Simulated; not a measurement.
# Ti2Ge2Tb2, PBE: a self-consistent calculation at fixed positions

Program: an electronic-structure code (development build), plane waves with its own PAW datasets. The cell is strained, with displaced atoms. It was generated, and needn't be a real material.

## Input

Lengths are in Å, energies in eV and positions fractional. Keys for the starting density, mixing and convergence are left out.

```yaml
crystal:
  lattice:
    - [4.113504, -0.035824, -0.038743]
    - [-0.035824, 4.091899, -0.019862]
    - [-0.073237, -0.037545, 7.476875]
  atoms:
    - { symbol: Ti, position: [0.706843, 0.271625, 0.005331] }
    - { symbol: Ti, position: [0.227757, 0.699866, 0.002518] }
    - { symbol: Ge, position: [0.276247, 0.275875, 0.243388] }
    - { symbol: Ge, position: [0.761934, 0.74033, 0.750826] }
    - { symbol: Tb, position: [0.271469, 0.276429, 0.63244] }
    - { symbol: Tb, position: [0.776854, 0.768338, 0.340448] }
kpoints:
  mp_grid: { grid: [5, 5, 3], shift: [0.5, 0.0, 0.5] }
magnetization:
  spin_polarized: false
scf:
  occupations: { method: fermi_dirac }
  lower_state_search: "off"
hamiltonian:
  pseudopotentials: { kind: paw }
  xc: pbe
basis:
  ecutwfc: 420
```

## Result

- Free energy: -33469.8607 eV per cell, -5578.3101 eV per atom (its zero depends on the PAW datasets)
- Energy extrapolated to zero smearing: -33469.0081 eV per cell
- Valence electrons: 90
- k-points at the start of the run: 38
- Spin: not polarised

Electrons near each atom are the smooth valence density's integral over a sphere (radii in Å: Ti 1.40, Ge 1.40, Tb 1.40). The spheres may overlap, only waves up to 11 Å⁻¹ are summed, and the values aren't ionic charges.

| Atom | Electrons |
|---|---|
| Ti 1 | 10.91 |
| Ti 2 | 10.94 |
| Ge 3 | 13.26 |
| Ge 4 | 13.11 |
| Tb 5 | 16.90 |
| Tb 6 | 16.95 |

Long-wave Fourier components of the smooth valence density, as its integral over the cell times exp(-iG·r), in electrons:

| h k l | d, Å | Re | Im |
|---|---|---|---|
| 0 0 1 | 7.476 | 1.61 | -2.31 |
| 1 0 0 | 4.112 | -1.73 | -0.19 |
| 0 1 0 | 4.091 | -7.33 | -0.13 |
| 0 0 2 | 3.738 | -11.8 | -2.84 |
| 1 0 -1 | 3.633 | -0.72 | 1.76 |
| 0 1 -1 | 3.604 | -2.47 | 2.73 |
| 1 0 1 | 3.574 | -1.59 | 0.64 |
| 0 1 1 | 3.574 | -3.89 | -0.73 |
| 1 -1 0 | 2.926 | 28.4 | -3.17 |
| 1 1 0 | 2.875 | -26.8 | 13.7 |
| 1 0 -2 | 2.793 | 20.5 | -7.30 |
| 0 1 -2 | 2.774 | 20.2 | -7.19 |
| 0 1 2 | 2.746 | -22.8 | -0.72 |
| 1 0 2 | 2.740 | -21.6 | -0.41 |

This state isn't known to be the ground state.
